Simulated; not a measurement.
# Co3YbB2, PBE: a self-consistent calculation at fixed positions

Program: an electronic-structure code (development build), plane waves with its own PAW datasets. The cell is strained, with displaced atoms. It was generated, and needn't be a real material.

## Input

Lengths are in Å, energies in eV and positions fractional. Keys for the starting density, mixing and convergence are left out.

```yaml
crystal:
  lattice:
    - [5.045202, 0.00138, -0.002126]
    - [-2.521406, 4.365031, 0.000974]
    - [-0.001288, -6.3e-05, 3.054295]
  atoms:
    - { symbol: Co, position: [0.476814, 0.980714, 0.470778], spin: -0.49 }
    - { symbol: Co, position: [0.514056, 0.520051, 0.544528], spin: -0.49 }
    - { symbol: Co, position: [0.996087, 0.501984, 0.512466], spin: -0.49 }
    - { symbol: Yb, position: [0.991472, 0.009163, 0.998853], spin: -6.87 }
    - { symbol: B, position: [0.339235, 0.682047, 0.004463], spin: 0.6 }
    - { symbol: B, position: [0.668356, 0.358509, 0.023736], spin: 0.6 }
kpoints:
  mp_grid: { grid: [4, 4, 6], shift: [0.0, 0.0, 0.5] }
magnetization:
  spin_polarized: true
scf:
  occupations: { method: fermi_dirac }
  lower_state_search: "off"
hamiltonian:
  pseudopotentials: { kind: paw }
  xc: pbe
basis:
  ecutwfc: 420
```

## Result

- Free energy: -29487.3883 eV per cell, -4914.5647 eV per atom (its zero depends on the PAW datasets)
- Valence electrons: 81
- Spin: collinear
- Total spin moment of the cell: about -0.2 μB

Electrons near each atom are the smooth valence density's integral over a sphere (radii in Å: Co 1.39, Yb 1.40, B 1.15). The spheres may overlap, only waves up to 11 Å⁻¹ are summed, and the values aren't ionic charges. The spin moments are the program's own, from other spheres that don't overlap.

| Atom | Electrons | Spin moment, μB |
|---|---|---|
| Co 1 | 17.30 | -0.02 |
| Co 2 | 17.34 | -0.02 |
| Co 3 | 17.25 | -0.03 |
| Yb 4 | 22.14 | -0.18 |
| B 5 | 3.05 | 0.00 |
| B 6 | 2.92 | 0.00 |

Long-wave Fourier components of the smooth valence density, as its integral over the cell times exp(-iG·r), in electrons:

| h k l | d, Å | Re | Im |
|---|---|---|---|
| 1 0 0 | 4.369 | 3.05 | 0.63 |
| 1 -1 0 | 4.367 | 2.97 | 1.63 |
| 0 1 0 | 4.366 | 2.80 | 2.96 |
| 0 0 1 | 3.054 | -18.0 | 2.05 |
| 2 -1 0 | 2.523 | 4.72 | 4.34 |
| 1 1 0 | 2.522 | 5.18 | -5.97 |
| 1 -2 0 | 2.521 | 4.96 | 2.77 |
| 1 0 -1 | 2.504 | 24.6 | 1.15 |
| 1 -1 -1 | 2.504 | 25.4 | -2.73 |
| 0 1 -1 | 2.503 | 24.8 | 2.33 |
| 0 1 1 | 2.503 | 24.3 | -9.46 |
| 1 0 1 | 2.502 | 23.6 | 1.17 |
| 1 -1 1 | 2.502 | 24.8 | 6.35 |
| 2 0 0 | 2.185 | 42.3 | 3.10 |

This state isn't known to be the ground state.
